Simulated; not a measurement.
# CaMg2Tl2, LDA: a self-consistent calculation at fixed positions

Program: an electronic-structure code (development build), plane waves with its own PAW datasets. The cell is a known structure type with other elements put in, at an estimated volume. It was generated, and needn't be a real material.

## Input

Lengths are in Å, energies in eV and positions fractional. Keys for the starting density, mixing and convergence are left out.

```yaml
crystal:
  lattice:
    - [4.640556, 0.0, 0.0]
    - [-2.320278, 4.018841, 0.0]
    - [0.0, 0.0, 7.548372]
  atoms:
    - { symbol: Ca, position: [0.0, 0.0, 0.0] }
    - { symbol: Mg, position: [0.3333, 0.6667, 0.6315] }
    - { symbol: Mg, position: [0.6667, 0.3333, 0.3685] }
    - { symbol: Tl, position: [0.3333, 0.6667, 0.246] }
    - { symbol: Tl, position: [0.6667, 0.3333, 0.754] }
kpoints:
  mp_grid: { grid: [5, 5, 3], shift: [0.0, 0.0, 0.5] }
magnetization:
  spin_polarized: false
scf:
  occupations: { method: gaussian, width: 0.0299 }
  lower_state_search: "off"
hamiltonian:
  pseudopotentials: { kind: paw }
  xc: lda
basis:
  ecutwfc: 420
```

## Result

- Free energy: -27869.4746 eV per cell, -5573.8949 eV per atom (its zero depends on the PAW datasets)
- Energy extrapolated to zero smearing: -27869.4734 eV per cell
- Valence electrons: 56
- k-points at the start of the run: 24
- Spin: not polarised

Electrons near each atom are the smooth valence density's integral over a sphere (radii in Å: Ca 1.40, Mg 1.40, Tl 1.40). The spheres may overlap, only waves up to 11 Å⁻¹ are summed, and the values aren't ionic charges.

| Atom | Electrons |
|---|---|
| Ca 1 | 8.39 |
| Mg 2 | 8.93 |
| Mg 3 | 8.93 |
| Tl 4 | 11.45 |
| Tl 5 | 11.45 |

Long-wave Fourier components of the smooth valence density, as its integral over the cell times exp(-iG·r), in electrons:

| h k l | d, Å | Re | Im |
|---|---|---|---|
| 0 0 1 | 7.548 | -3.15 | 0.00 |
| 1 0 0 | 4.019 | -10.0 | 0.00 |
| 0 1 0 | 4.019 | -10.0 | 0.00 |
| 1 -1 0 | 4.019 | -10.0 | 0.00 |
| 0 0 2 | 3.774 | -11.8 | 0.00 |
| 1 0 1 | 3.547 | 6.80 | 0.00 |
| 1 0 -1 | 3.547 | 15.6 | 0.00 |
| 0 1 1 | 3.547 | 15.6 | 0.00 |
| 0 1 -1 | 3.547 | 6.80 | 0.00 |
| 1 -1 1 | 3.547 | 15.6 | 0.00 |
| 1 -1 -1 | 3.547 | 6.81 | 0.00 |
| 1 0 2 | 2.751 | -0.34 | 0.00 |
| 1 0 -2 | 2.751 | 24.2 | 0.00 |
| 0 1 2 | 2.751 | 24.2 | 0.00 |

This state isn't known to be the ground state.
